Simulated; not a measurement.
# F8Ta2In2, a composed functional: a self-consistent calculation at fixed positions

Program: an electronic-structure code (development build), plane waves with its own PAW datasets. The cell is a known structure type with other elements put in, at an estimated volume. It was generated, and needn't be a real material.

## Input

Lengths are in Å, energies in eV and positions fractional. Keys for the starting density, mixing and convergence are left out.

```yaml
crystal:
  lattice:
    - [5.108943, 0.0, 0.0]
    - [0.0, 6.10834, 0.0]
    - [-0.13566, 0.0, 5.453012]
  atoms:
    - { symbol: F, position: [0.23977, 0.11908, 0.59863] }
    - { symbol: F, position: [0.76023, 0.11908, 0.90137] }
    - { symbol: F, position: [0.76023, 0.88092, 0.40137] }
    - { symbol: F, position: [0.23977, 0.88092, 0.09863] }
    - { symbol: F, position: [0.28482, 0.39701, 0.06319] }
    - { symbol: F, position: [0.71518, 0.39701, 0.43681] }
    - { symbol: F, position: [0.71518, 0.60299, 0.93681] }
    - { symbol: F, position: [0.28482, 0.60299, 0.56319] }
    - { symbol: Ta, position: [0.5, 0.67397, 0.25] }
    - { symbol: Ta, position: [0.5, 0.32603, 0.75] }
    - { symbol: In, position: [0.0, 0.17845, 0.25] }
    - { symbol: In, position: [0.0, 0.82155, 0.75] }
kpoints:
  mp_grid: { grid: [4, 3, 4], shift: [0.0, 0.5, 0.0] }
magnetization:
  spin_polarized: false
scf:
  occupations: { method: fermi_dirac }
  lower_state_search: "off"
hamiltonian:
  pseudopotentials: { kind: paw }
  xc: { exchange: rpbe, correlation: lyp }
basis:
  ecutwfc: 420
```

## Result

- Free energy: -37560.4730 eV per cell, -3130.0394 eV per atom (its zero depends on the PAW datasets)
- Energy extrapolated to zero smearing: -37560.1928 eV per cell
- Valence electrons: 108
- k-points at the start of the run: 20
- Spin: not polarised

Electrons near each atom are the smooth valence density's integral over a sphere (radii in Å: F 0.96, Ta 1.40, In 1.40). The spheres may overlap, only waves up to 11 Å⁻¹ are summed, and the values aren't ionic charges.

| Atom | Electrons |
|---|---|
| F 1 | 6.78 |
| F 2 | 6.78 |
| F 3 | 6.78 |
| F 4 | 6.78 |
| F 5 | 6.77 |
| F 6 | 6.77 |
| F 7 | 6.77 |
| F 8 | 6.77 |
| Ta 9 | 11.38 |
| Ta 10 | 11.38 |
| In 11 | 11.57 |
| In 12 | 11.57 |

Long-wave Fourier components of the smooth valence density, as its integral over the cell times exp(-iG·r), in electrons:

| h k l | d, Å | Re | Im |
|---|---|---|---|
| 0 1 0 | 6.108 | -1.84 | 0.00 |
| 1 0 0 | 5.107 | -2.65 | 0.00 |
| 0 1 1 | 4.068 | 2.26 | 0.00 |
| 0 1 -1 | 4.068 | -2.26 | 0.00 |
| 1 1 0 | 3.918 | 20.9 | 0.00 |
| 1 -1 0 | 3.918 | 20.9 | 0.00 |
| 1 1 -1 | 3.211 | 25.6 | 0.00 |
| 1 -1 -1 | 3.211 | -25.6 | 0.00 |
| 1 1 1 | 3.154 | -24.6 | 0.00 |
| 1 -1 1 | 3.154 | 24.6 | 0.00 |
| 0 2 0 | 3.054 | -9.71 | 0.00 |
| 0 0 2 | 2.727 | -4.45 | 0.00 |
| 0 2 1 | 2.665 | -0.51 | 0.00 |
| 0 2 -1 | 2.665 | 0.51 | 0.00 |

This state isn't known to be the ground state.
